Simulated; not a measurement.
# Sr2S2O2, a composed functional: a self-consistent calculation at fixed positions

Program: an electronic-structure code (development build), plane waves with its own PAW datasets. The cell is a known structure type with other elements put in, at an estimated volume. It was generated, and needn't be a real material.

## Input

Lengths are in Å, energies in eV and positions fractional. Keys for the starting density, mixing and convergence are left out.

```yaml
crystal:
  lattice:
    - [2.905323, 2.958845, 0.0]
    - [2.905323, -2.958845, 0.0]
    - [1.680882, 0.0, -6.836618]
  atoms:
    - { symbol: Sr, position: [0.30035, 0.30035, 0.78892] }
    - { symbol: Sr, position: [0.69965, 0.69965, 0.21108] }
    - { symbol: S, position: [0.86221, 0.86221, 0.61727] }
    - { symbol: S, position: [0.13779, 0.13779, 0.38273] }
    - { symbol: O, position: [0.2581, 0.7419, 0.0] }
    - { symbol: O, position: [0.7419, 0.2581, 0.0] }
kpoints:
  mp_grid: { grid: [3, 3, 2], shift: [0, 0, 0] }
magnetization:
  spin_polarized: false
scf:
  occupations: { method: fermi_dirac }
hamiltonian:
  pseudopotentials: { kind: paw }
  xc: { exchange: pbe, correlation: pbe, exx: { coeff: 0.145 } }
basis:
  ecutwfc: 420
```

## Result

The hybrid ran on the mesh above. Its free energy and density were then corrected to a 5×5×3 mesh, by adding the change that a PBE run showed between the two meshes.

- Free energy: -10033.5182 eV per cell, -1672.2530 eV per atom (its zero depends on the PAW datasets)
- Valence electrons: 44
- k-points at the start of the run: 8
- Spin: not polarised

Electrons near each atom are the smooth valence density's integral over a sphere (radii in Å: Sr 1.40, S 1.32, O 0.95). The spheres may overlap, only waves up to 11 Å⁻¹ are summed, and the values aren't ionic charges.

| Atom | Electrons |
|---|---|
| Sr 1 | 8.07 |
| Sr 2 | 8.07 |
| S 3 | 5.44 |
| S 4 | 5.44 |
| O 5 | 5.47 |
| O 6 | 5.47 |

Long-wave Fourier components of the smooth valence density, as its integral over the cell times exp(-iG·r), in electrons:

| h k l | d, Å | Re | Im |
|---|---|---|---|
| 0 0 1 | 6.837 | 8.13 | 0.00 |
| 0 1 0 | 4.084 | 0.59 | 0.00 |
| 1 0 0 | 4.084 | 0.59 | 0.00 |
| 0 1 1 | 3.808 | 2.44 | 0.00 |
| 1 0 1 | 3.808 | 2.44 | 0.00 |
| 0 0 2 | 3.418 | 0.87 | 0.00 |
| 0 1 -1 | 3.266 | -10.5 | 0.00 |
| 1 0 -1 | 3.266 | -10.5 | 0.00 |
| 1 -1 0 | 2.959 | 5.21 | 0.00 |
| 0 1 2 | 2.877 | 9.79 | 0.00 |
| 1 0 2 | 2.877 | 9.79 | 0.00 |
| 1 1 1 | 2.860 | -0.53 | 0.00 |
| 1 1 0 | 2.821 | 0.87 | 0.00 |
| 1 -1 1 | 2.715 | -9.47 | 0.00 |

This state isn't known to be the ground state.
